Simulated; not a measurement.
# Nb2Ge4Gd4, PBE: a self-consistent calculation at fixed positions

Program: an electronic-structure code (development build), plane waves with its own PAW datasets. The cell is a known structure type with other elements put in, at an estimated volume. It was generated, and needn't be a real material.

## Input

Lengths are in Å, energies in eV and positions fractional. Keys for the starting density, mixing and convergence are left out.

```yaml
crystal:
  lattice:
    - [0.0, 5.76969655, 0.0]
    - [5.13960514, -2.88484828, 0.0]
    - [2.00495308, 0.0, -7.62670411]
  atoms:
    - { symbol: Nb, position: [0.1636, 0.0, 0.25] }
    - { symbol: Nb, position: [0.8364, 0.0, 0.75] }
    - { symbol: Ge, position: [0.268, 0.277, 0.5016] }
    - { symbol: Ge, position: [0.991, 0.723, 0.9984] }
    - { symbol: Ge, position: [0.732, 0.723, 0.4984] }
    - { symbol: Ge, position: [0.009, 0.277, 0.0016] }
    - { symbol: Gd, position: [0.48513, 0.71052, 0.14741] }
    - { symbol: Gd, position: [0.77461, 0.28948, 0.35259] }
    - { symbol: Gd, position: [0.51487, 0.28948, 0.85259] }
    - { symbol: Gd, position: [0.22539, 0.71052, 0.64741] }
kpoints:
  mp_grid: { grid: [4, 4, 3], shift: [0.0, 0.0, 0.5] }
magnetization:
  spin_polarized: true
scf:
  occupations: { method: gaussian, width: 0.1343 }
hamiltonian:
  pseudopotentials: { kind: paw }
  xc: pbe
basis:
  ecutwfc: 420
```

## Result

- Free energy: -63619.0072 eV per cell, -6361.9007 eV per atom (its zero depends on the PAW datasets)
- Energy extrapolated to zero smearing: -63618.9615 eV per cell
- Valence electrons: 154
- k-points at the start of the run: 26 (the crystal's symmetry wasn't imposed)
- Spin: collinear
- Total spin moment of the cell: about 0.1 μB

Electrons near each atom are the smooth valence density's integral over a sphere (radii in Å: Nb 1.40, Ge 1.40, Gd 1.40). The spheres may overlap, only waves up to 11 Å⁻¹ are summed, and the values aren't ionic charges. The spin moments are the program's own, from other spheres that don't overlap.

| Atom | Electrons | Spin moment, μB |
|---|---|---|
| Nb 1 | 11.26 | 0.00 |
| Nb 2 | 11.26 | 0.00 |
| Ge 3 | 13.10 | 0.00 |
| Ge 4 | 13.10 | 0.00 |
| Ge 5 | 13.10 | 0.00 |
| Ge 6 | 13.10 | 0.00 |
| Gd 7 | 15.77 | 7.05 |
| Gd 8 | 15.77 | -7.04 |
| Gd 9 | 15.77 | -7.04 |
| Gd 10 | 15.77 | 7.05 |

Long-wave Fourier components of the smooth valence density, as its integral over the cell times exp(-iG·r), in electrons:

| h k l | d, Å | Re | Im |
|---|---|---|---|
| 1 -1 0 | 4.990 | 7.58 | 0.00 |
| 1 0 0 | 4.990 | 7.58 | 0.00 |
| 0 1 0 | 4.971 | -1.98 | 0.00 |
| 1 -1 -1 | 4.444 | -10.4 | 0.00 |
| 1 0 1 | 4.444 | 10.4 | 0.00 |
| 1 -1 1 | 3.951 | -3.66 | 0.00 |
| 1 0 -1 | 3.951 | 3.66 | 0.00 |
| 0 0 2 | 3.813 | 12.9 | 0.00 |
| 0 1 2 | 3.483 | 23.0 | 0.00 |
| 1 -1 -2 | 3.236 | -7.92 | 0.00 |
| 1 0 2 | 3.236 | -7.92 | 0.00 |
| 1 -2 -1 | 2.909 | 25.9 | 0.00 |
| 1 1 1 | 2.909 | -25.9 | 0.00 |
| 2 -1 0 | 2.885 | -10.5 | 0.00 |

This state isn't known to be the ground state.
